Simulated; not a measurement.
# O4N4Nb4, r2SCAN: a self-consistent calculation at fixed positions

Program: an electronic-structure code (development build), plane waves with its own PAW datasets. The cell is strained, with displaced atoms. It was generated, and needn't be a real material.

## Input

Lengths are in Å, energies in eV and positions fractional. Keys for the starting density, mixing and convergence are left out.

```yaml
crystal:
  lattice:
    - [5.088217, -0.00241, 0.015719]
    - [-0.00244, 5.201977, -0.002364]
    - [-0.928054, -0.001953, 5.225187]
  atoms:
    - { symbol: O, position: [0.062755, 0.334055, 0.336971] }
    - { symbol: O, position: [0.921885, 0.811991, 0.119304] }
    - { symbol: O, position: [0.963613, 0.685555, 0.679373] }
    - { symbol: O, position: [0.054259, 0.171318, 0.861636] }
    - { symbol: "N", position: [0.439255, 0.743881, 0.479692] }
    - { symbol: "N", position: [0.565867, 0.234853, 0.010852] }
    - { symbol: "N", position: [0.543029, 0.265691, 0.532774] }
    - { symbol: "N", position: [0.461488, 0.731497, 0.961323] }
    - { symbol: Nb, position: [0.294942, 0.0656, 0.250863] }
    - { symbol: Nb, position: [0.726413, 0.551413, 0.265076] }
    - { symbol: Nb, position: [0.735691, 0.961982, 0.816506] }
    - { symbol: Nb, position: [0.319199, 0.472351, 0.694381] }
kpoints:
  mp_grid: { grid: [4, 4, 4], shift: [0.0, 0.5, 0.5] }
magnetization:
  spin_polarized: false
scf:
  occupations: { method: fermi_dirac, width: 0.0328 }
  lower_state_search: "off"
hamiltonian:
  pseudopotentials: { kind: paw }
  xc: r2scan
basis:
  ecutwfc: 500
```

## Result

- Free energy: -22078.4478 eV per cell, -1839.8706 eV per atom (its zero depends on the PAW datasets)
- Energy extrapolated to zero smearing: -22078.4478 eV per cell
- Valence electrons: 96
- k-points at the start of the run: 32
- Spin: not polarised

Electrons near each atom are the smooth valence density's integral over a sphere (radii in Å: O 0.95, N 1.02, Nb 1.40). The spheres may overlap, only waves up to 11 Å⁻¹ are summed, and the values aren't ionic charges.

| Atom | Electrons |
|---|---|
| O 1 | 5.82 |
| O 2 | 5.89 |
| O 3 | 5.72 |
| O 4 | 5.74 |
| N 5 | 5.02 |
| N 6 | 4.99 |
| N 7 | 5.14 |
| N 8 | 5.04 |
| Nb 9 | 11.44 |
| Nb 10 | 11.50 |
| Nb 11 | 11.96 |
| Nb 12 | 11.92 |

Long-wave Fourier components of the smooth valence density, as the integral over the cell of the density times exp(-iG·r), in electrons:

| h k l | d, Å | Re | Im |
|---|---|---|---|
| 0 0 1 | 5.228 | 2.04 | 0.59 |
| 0 1 0 | 5.202 | -1.45 | 0.39 |
| 1 0 0 | 5.013 | -5.66 | 1.26 |
| 1 0 -1 | 3.975 | 3.04 | 7.96 |
| 0 1 -1 | 3.689 | 14.5 | 1.02 |
| 0 1 1 | 3.686 | 9.70 | 2.24 |
| 1 -1 0 | 3.611 | 11.7 | -0.05 |
| 1 1 0 | 3.608 | -7.78 | 2.44 |
| 1 0 1 | 3.343 | 2.57 | 6.56 |
| 1 -1 -1 | 3.159 | 24.8 | 0.72 |
| 1 1 -1 | 3.158 | 25.1 | -5.81 |
| 1 -1 1 | 2.814 | -14.7 | 1.84 |
| 1 1 1 | 2.810 | -19.4 | 7.65 |
| 0 0 2 | 2.614 | -12.5 | 2.64 |

This state isn't known to be the ground state.
